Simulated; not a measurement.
# Cs2Gd2Se4, PBE +U: a self-consistent calculation at fixed positions

Program: an electronic-structure code (development build), plane waves with its own PAW datasets. The cell is a known structure type with other elements put in, at an estimated volume. It was generated, and needn't be a real material.

## Input

Lengths are in Å, energies in eV and positions fractional. Keys for the starting density, mixing and convergence are left out.

```yaml
crystal:
  lattice:
    - [0.0, 4.8269768, 8.13632239]
    - [-2.09014637, 3.62023482, 0.0]
    - [4.18029274, 2.41349285, -8.13632239]
  atoms:
    - { symbol: Cs, position: [0.0, 0.0, 0.0], spin: 0.0 }
    - { symbol: Cs, position: [0.5, 0.0, 0.5], spin: 0.0 }
    - { symbol: Gd, position: [0.0, 0.0, 0.5], spin: 7.0 }
    - { symbol: Gd, position: [0.5, 0.0, 0.0], spin: -7.0 }
    - { symbol: Se, position: [0.4672, 0.5328, 0.7664], spin: 0.0 }
    - { symbol: Se, position: [0.9672, 0.5328, 0.2664], spin: 0.0 }
    - { symbol: Se, position: [0.0328, 0.4672, 0.7336], spin: 0.0 }
    - { symbol: Se, position: [0.5328, 0.4672, 0.2336], spin: 0.0 }
kpoints:
  mp_grid: { grid: [3, 5, 3], shift: [0.0, 0.0, 0.0] }
magnetization:
  spin_polarized: true
scf:
  occupations: { method: fermi_dirac }
hamiltonian:
  pseudopotentials: { kind: paw }
  xc: pbe
  hubbard:
    projectors: all-electron-ortho-atomic
    sites: [{ species: Gd, l: f, u: 7.05, j: 0.94 }]
basis:
  ecutwfc: 420
```

## Result

- Free energy: -51895.4256 eV per cell, -6486.9282 eV per atom (its zero depends on the PAW datasets)
- Energy extrapolated to zero smearing: -51895.4256 eV per cell
- Valence electrons: 118
- k-points at the start of the run: 23
- Spin: collinear
- Total spin moment of the cell: about 0.0 μB

Electrons near each atom are the smooth valence density's integral over a sphere (radii in Å: Cs 1.40, Gd 1.40, Se 1.40). The spheres may overlap, only waves up to 11 Å⁻¹ are summed, and the values aren't ionic charges. The spin moments are the program's own, from other spheres that don't overlap.

| Atom | Electrons | Spin moment, μB |
|---|---|---|
| Cs 1 | 6.70 | 0.00 |
| Cs 2 | 6.70 | 0.00 |
| Gd 3 | 15.59 | 7.01 |
| Gd 4 | 15.59 | -7.01 |
| Se 5 | 15.13 | 0.01 |
| Se 6 | 15.13 | -0.01 |
| Se 7 | 15.13 | -0.01 |
| Se 8 | 15.13 | 0.01 |

Long-wave Fourier components of the smooth valence density, as its integral over the cell times exp(-iG·r), in electrons:

| h k l | d, Å | Re | Im |
|---|---|---|---|
| 1 0 -1 | 8.136 | -36.0 | 0.00 |
| 2 0 -2 | 4.068 | -7.08 | 0.00 |
| 1 0 1 | 3.581 | -10.4 | 0.00 |
| 1 1 1 | 3.581 | -10.4 | 0.00 |
| 1 1 -1 | 3.581 | -10.4 | 0.00 |
| 0 0 2 | 3.471 | -15.9 | 0.00 |
| 2 1 0 | 3.471 | -15.9 | 0.00 |
| 0 1 0 | 3.471 | -15.9 | 0.00 |
| 2 0 0 | 3.114 | 69.0 | 0.00 |
| 0 1 2 | 3.114 | 69.0 | 0.00 |
| 2 1 -2 | 3.114 | 69.0 | 0.00 |
| 1 0 -3 | 2.908 | 6.55 | 0.00 |
| 3 1 -1 | 2.908 | 6.55 | 0.00 |
| 1 -1 -1 | 2.908 | 6.55 | 0.00 |

This state isn't known to be the ground state.
